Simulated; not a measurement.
# Bi4I4S4, LDA: a self-consistent calculation at fixed positions

Program: an electronic-structure code (development build), plane waves with its own PAW datasets. The cell is a slab in vacuum. It was generated, and needn't be a real material.

## Input

Lengths are in Å, energies in eV and positions fractional. Keys for the starting density, mixing and convergence are left out.

```yaml
crystal:
  lattice:
    - [4.212519, 0.0, 0.0]
    - [-0.061855, -10.05679, 0.0]
    - [0.0, 0.0, 24.9722641]
  atoms:
    - { symbol: Bi, position: [0.174191, 0.105872, 0.56234967] }
    - { symbol: Bi, position: [0.702768, 0.874354, 0.4704157] }
    - { symbol: Bi, position: [0.291262, 0.368004, 0.40210295] }
    - { symbol: Bi, position: [0.743372, 0.602902, 0.63136798] }
    - { symbol: I, position: [0.283816, 0.771883, 0.35955462] }
    - { symbol: I, position: [0.757407, 0.194109, 0.36022715] }
    - { symbol: I, position: [0.280978, 0.711158, 0.5112967] }
    - { symbol: I, position: [0.635786, 0.307351, 0.51943242] }
    - { symbol: S, position: [0.170334, 0.040389, 0.45615182] }
    - { symbol: S, position: [0.755407, 0.953658, 0.56891997] }
    - { symbol: S, position: [0.315994, 0.464562, 0.64044539] }
    - { symbol: S, position: [0.762341, 0.513541, 0.39786032] }
kpoints:
  mp_grid: { grid: [4, 2, 1], shift: [0.0, 0.5, 0.0] }
magnetization:
  spin_polarized: false
scf:
  occupations: { method: fermi_dirac }
hamiltonian:
  pseudopotentials: { kind: paw }
  xc: lda
basis:
  ecutwfc: 420
```

## Result

- Free energy: -81243.1468 eV per cell, -6770.2622 eV per atom (its zero depends on the PAW datasets)
- Energy extrapolated to zero smearing: -81243.0388 eV per cell
- Valence electrons: 152
- k-points at the start of the run: 4
- Spin: not polarised

Electrons near each atom are the smooth valence density's integral over a sphere (radii in Å: Bi 1.40, I 1.40, S 1.32). The spheres may overlap, only waves up to 11 Å⁻¹ are summed, and the values aren't ionic charges.

| Atom | Electrons |
|---|---|
| Bi 1 | 12.84 |
| Bi 2 | 12.83 |
| Bi 3 | 12.78 |
| Bi 4 | 12.83 |
| I 5 | 14.98 |
| I 6 | 15.12 |
| I 7 | 15.20 |
| I 8 | 15.10 |
| S 9 | 5.21 |
| S 10 | 5.43 |
| S 11 | 5.28 |
| S 12 | 5.22 |

Long-wave Fourier components of the smooth valence density, as its integral over the cell times exp(-iG·r), in electrons:

| h k l | d, Å | Re | Im |
|---|---|---|---|
| 0 0 1 | 24.972 | -125 | -15.7 |
| 0 0 2 | 12.486 | 62.2 | 18.8 |
| 0 1 0 | 10.057 | -1.86 | 0.28 |
| 0 1 1 | 9.329 | -7.25 | -7.31 |
| 0 1 -1 | 9.329 | 3.17 | 7.49 |
| 0 0 3 | 8.324 | -3.33 | -6.71 |
| 0 1 2 | 7.832 | 16.8 | 5.98 |
| 0 1 -2 | 7.832 | 4.67 | -6.44 |
| 0 1 3 | 6.412 | -18.5 | 2.05 |
| 0 1 -3 | 6.412 | -16.5 | -5.50 |
| 0 0 4 | 6.243 | -20.3 | -12.2 |
| 0 1 4 | 5.304 | 9.10 | -7.54 |
| 0 1 -4 | 5.304 | 24.8 | 20.4 |
| 0 2 0 | 5.028 | -25.5 | -0.31 |

This state isn't known to be the ground state.
